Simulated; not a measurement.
# F4Sn4Se8Mn4, PBE: a self-consistent calculation at fixed positions

Program: an electronic-structure code (development build), plane waves with its own PAW datasets. The cell is a slab in vacuum. It was generated, and needn't be a real material.

## Input

Lengths are in Å, energies in eV and positions fractional. Keys for the starting density, mixing and convergence are left out.

```yaml
crystal:
  lattice:
    - [3.366629, 0.0, 0.0]
    - [-1.147777, -15.901931, 0.0]
    - [0.0, 0.0, 16.448451]
  atoms:
    - { symbol: F, position: [0.068153, 0.1237, 0.149274] }
    - { symbol: F, position: [0.472479, 0.445048, 0.357694] }
    - { symbol: F, position: [0.039126, 0.33864, 0.197824] }
    - { symbol: F, position: [0.477078, 0.655841, 0.423476] }
    - { symbol: Sn, position: [0.549979, 0.538852, 0.165215] }
    - { symbol: Sn, position: [0.004649, 0.86118, 0.391349] }
    - { symbol: Sn, position: [0.555643, 0.933725, 0.179015] }
    - { symbol: Sn, position: [0.008078, 0.241712, 0.391782] }
    - { symbol: Se, position: [0.125271, 0.874281, 0.102641] }
    - { symbol: Se, position: [0.500045, 0.191697, 0.304239] }
    - { symbol: Se, position: [0.688842, 0.295172, 0.031058] }
    - { symbol: Se, position: [0.020446, 0.577188, 0.237657] }
    - { symbol: Se, position: [0.587485, 0.668281, 0.080105] }
    - { symbol: Se, position: [0.037774, 0.969364, 0.298945] }
    - { symbol: Se, position: [0.064548, 0.486436, 0.016308] }
    - { symbol: Se, position: [0.513896, 0.805306, 0.2584] }
    - { symbol: Mn, position: [0.027256, 0.742991, 0.164934] }
    - { symbol: Mn, position: [0.517208, 0.041433, 0.384562] }
    - { symbol: Mn, position: [0.607772, 0.221304, 0.174196] }
    - { symbol: Mn, position: [0.970218, 0.554319, 0.38824] }
kpoints:
  mp_grid: { grid: [5, 2, 1], shift: [0.5, 0.5, 0.0] }
magnetization:
  spin_polarized: false
scf:
  occupations: { method: fermi_dirac }
  lower_state_search: "off"
hamiltonian:
  pseudopotentials: { kind: paw }
  xc: pbe
basis:
  ecutwfc: 420
```

## Result

- Free energy: -86657.5506 eV per cell, -4332.8775 eV per atom (its zero depends on the PAW datasets)
- Energy extrapolated to zero smearing: -86657.0403 eV per cell
- Valence electrons: 272
- k-points at the start of the run: 5
- Spin: not polarised

Electrons near each atom are the smooth valence density's integral over a sphere (radii in Å: F 0.96, Sn 1.40, Se 1.40, Mn 1.40). The spheres may overlap, only waves up to 11 Å⁻¹ are summed, and the values aren't ionic charges.

| Atom | Electrons |
|---|---|
| F 1 | 6.59 |
| F 2 | 6.56 |
| F 3 | 6.57 |
| F 4 | 6.57 |
| Sn 5 | 12.96 |
| Sn 6 | 12.31 |
| Sn 7 | 12.94 |
| Sn 8 | 12.41 |
| Se 9 | 15.64 |
| Se 10 | 15.52 |
| Se 11 | 14.56 |
| Se 12 | 15.82 |
| Se 13 | 15.12 |
| Se 14 | 15.48 |
| Se 15 | 14.60 |
| Se 16 | 15.30 |
| Mn 17 | 14.69 |
| Mn 18 | 14.15 |
| Mn 19 | 14.08 |
| Mn 20 | 13.73 |

Long-wave Fourier components of the smooth valence density, as its integral over the cell times exp(-iG·r), in electrons:

| h k l | d, Å | Re | Im |
|---|---|---|---|
| 0 0 1 | 16.448 | 27.3 | -190 |
| 0 1 0 | 15.902 | -2.33 | 18.5 |
| 0 1 1 | 11.433 | -5.30 | -7.09 |
| 0 1 -1 | 11.433 | -42.4 | 19.7 |
| 0 0 2 | 8.224 | -37.8 | -8.93 |
| 0 2 0 | 7.951 | -5.62 | -4.39 |
| 0 1 2 | 7.305 | -6.92 | 1.64 |
| 0 1 -2 | 7.305 | -49.1 | -23.2 |
| 0 2 1 | 7.159 | -22.0 | 18.9 |
| 0 2 -1 | 7.159 | -8.66 | 7.89 |
| 0 2 2 | 5.716 | 9.45 | 31.7 |
| 0 2 -2 | 5.716 | -4.42 | -20.7 |
| 0 0 3 | 5.483 | 12.3 | -42.6 |
| 0 3 0 | 5.301 | -26.9 | 60.8 |

This state isn't known to be the ground state.
